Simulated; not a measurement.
# Bi, a composed functional: a self-consistent calculation at fixed positions

Program: an electronic-structure code (development build), plane waves with its own PAW datasets. The system is an isolated atom, molecule or cluster in a periodic box.

## Input

Lengths are in Å, energies in eV and positions fractional. Keys for the starting density, mixing and convergence are left out.

```yaml
crystal:
  lattice:
    - [8.808171, 0.0, 0.0]
    - [0.0, 8.808171, 0.0]
    - [0.0, 0.0, 8.808171]
  atoms:
    - { symbol: Bi, position: [0.5, 0.5, 0.5], spin: 3.0 }
kpoints:
  mp_grid: { grid: [1, 1, 1], shift: [0.0, 0.0, 0.0] }
magnetization:
  spin_polarized: true
scf:
  occupations: { method: gaussian, width: 0.0888 }
hamiltonian:
  pseudopotentials: { kind: paw }
  xc: { exchange: { pbe: 0.82, rpbe: 0.18 }, correlation: pbesol }
basis:
  ecutwfc: 420
```

## Result

- Free energy: -12413.5178 eV per cell, -12413.5178 eV per atom (its zero depends on the PAW datasets)
- Energy extrapolated to zero smearing: -12413.5178 eV per cell
- Valence electrons: 15
- k-points at the start of the run: 1
- Spin: collinear
- Total spin moment of the cell: about 3.0 μB

Electrons near each atom are the smooth valence density's integral over a sphere (radii in Å: Bi 1.40). The spheres may overlap, only waves up to 11 Å⁻¹ are summed, and the values aren't ionic charges. The spin moments are the program's own, from other spheres that don't overlap.

| Atom | Electrons | Spin moment, μB |
|---|---|---|
| Bi 1 | 12.67 | 2.99 |

Long-wave Fourier components of the smooth valence density, as its integral over the cell times exp(-iG·r), in electrons:

| h k l | d, Å | Re | Im |
|---|---|---|---|
| 0 0 1 | 8.808 | -13.7 | 0.00 |
| 0 1 0 | 8.808 | -13.7 | 0.00 |
| 1 0 0 | 8.808 | -13.7 | 0.00 |
| 0 1 1 | 6.228 | 12.6 | 0.00 |
| 0 1 -1 | 6.228 | 12.6 | 0.00 |
| 1 0 1 | 6.228 | 12.6 | 0.00 |
| 1 0 -1 | 6.228 | 12.6 | 0.00 |
| 1 1 0 | 6.228 | 12.6 | 0.00 |
| 1 -1 0 | 6.228 | 12.6 | 0.00 |
| 1 1 1 | 5.085 | -11.6 | 0.00 |
| 1 1 -1 | 5.085 | -11.6 | 0.00 |
| 1 -1 1 | 5.085 | -11.6 | 0.00 |
| 1 -1 -1 | 5.085 | -11.6 | 0.00 |
| 0 0 2 | 4.404 | 10.8 | 0.00 |

This state isn't known to be the ground state.
